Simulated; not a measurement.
# Bi2O6Al2, r2SCAN: a self-consistent calculation at fixed positions

Program: an electronic-structure code (development build), plane waves with its own PAW datasets. The cell is strained, with displaced atoms. It was generated, and needn't be a real material.

## Input

Lengths are in Å, energies in eV and positions fractional. Keys for the starting density, mixing and convergence are left out.

```yaml
crystal:
  lattice:
    - [2.620382, 4.700828, 0.007359]
    - [-2.645297, 4.715213, -0.026309]
    - [0.036267, -3.147767, 4.660329]
  atoms:
    - { symbol: Bi, position: [0.006734, 0.005119, 0.997712] }
    - { symbol: Bi, position: [0.509439, 0.490575, 0.517592] }
    - { symbol: O, position: [0.485048, 0.45679, 0.885941] }
    - { symbol: O, position: [0.950113, 0.507528, 0.888464] }
    - { symbol: O, position: [0.427363, 0.938149, 0.849224] }
    - { symbol: O, position: [0.456813, 0.928721, 0.370286] }
    - { symbol: O, position: [0.935562, 0.996537, 0.386382] }
    - { symbol: O, position: [0.994643, 0.452846, 0.371191] }
    - { symbol: Al, position: [0.216098, 0.241487, 0.678863] }
    - { symbol: Al, position: [0.717602, 0.741568, 0.178959] }
kpoints:
  mp_grid: { grid: [4, 4, 4], shift: [0.0, 0.5, 0.5] }
magnetization:
  spin_polarized: false
scf:
  occupations: { method: methfessel_paxton, width: 0.0425 }
  lower_state_search: "off"
hamiltonian:
  pseudopotentials: { kind: paw }
  xc: r2scan
basis:
  ecutwfc: 500
```

## Result

- Free energy: -29320.8450 eV per cell, -2932.0845 eV per atom (its zero depends on the PAW datasets)
- Energy extrapolated to zero smearing: -29320.8450 eV per cell
- Valence electrons: 72
- k-points at the start of the run: 32
- Spin: not polarised

Electrons near each atom are the smooth valence density's integral over a sphere (radii in Å: Bi 1.40, O 0.95, Al 1.40). The spheres may overlap, only waves up to 11 Å⁻¹ are summed, and the values aren't ionic charges.

| Atom | Electrons |
|---|---|
| Bi 1 | 12.57 |
| Bi 2 | 12.70 |
| O 3 | 5.79 |
| O 4 | 5.81 |
| O 5 | 5.81 |
| O 6 | 5.81 |
| O 7 | 5.78 |
| O 8 | 5.78 |
| Al 9 | 3.45 |
| Al 10 | 3.82 |

Long-wave Fourier components of the smooth valence density, as the integral over the cell of the density times exp(-iG·r), in electrons:

| h k l | d, Å | Re | Im |
|---|---|---|---|
| 0 0 1 | 4.654 | -0.15 | 1.33 |
| 1 1 -1 | 4.466 | -0.24 | -2.62 |
| 1 0 0 | 4.368 | 0.08 | -0.16 |
| 0 1 0 | 4.358 | -0.48 | 0.77 |
| 1 1 0 | 3.896 | 9.97 | -7.46 |
| 0 1 -1 | 3.867 | 9.18 | 7.43 |
| 1 0 -1 | 3.817 | 9.34 | 6.23 |
| 1 1 -2 | 2.809 | 11.5 | 8.31 |
| 1 0 1 | 2.789 | 10.7 | -7.98 |
| 0 1 1 | 2.765 | 7.50 | -5.31 |
| 1 2 -1 | 2.702 | 5.52 | 0.81 |
| 2 1 -1 | 2.690 | 5.42 | -0.51 |
| 1 -1 0 | 2.633 | 5.71 | 0.09 |
| 0 1 -2 | 2.401 | -0.42 | -2.15 |

This state isn't known to be the ground state.
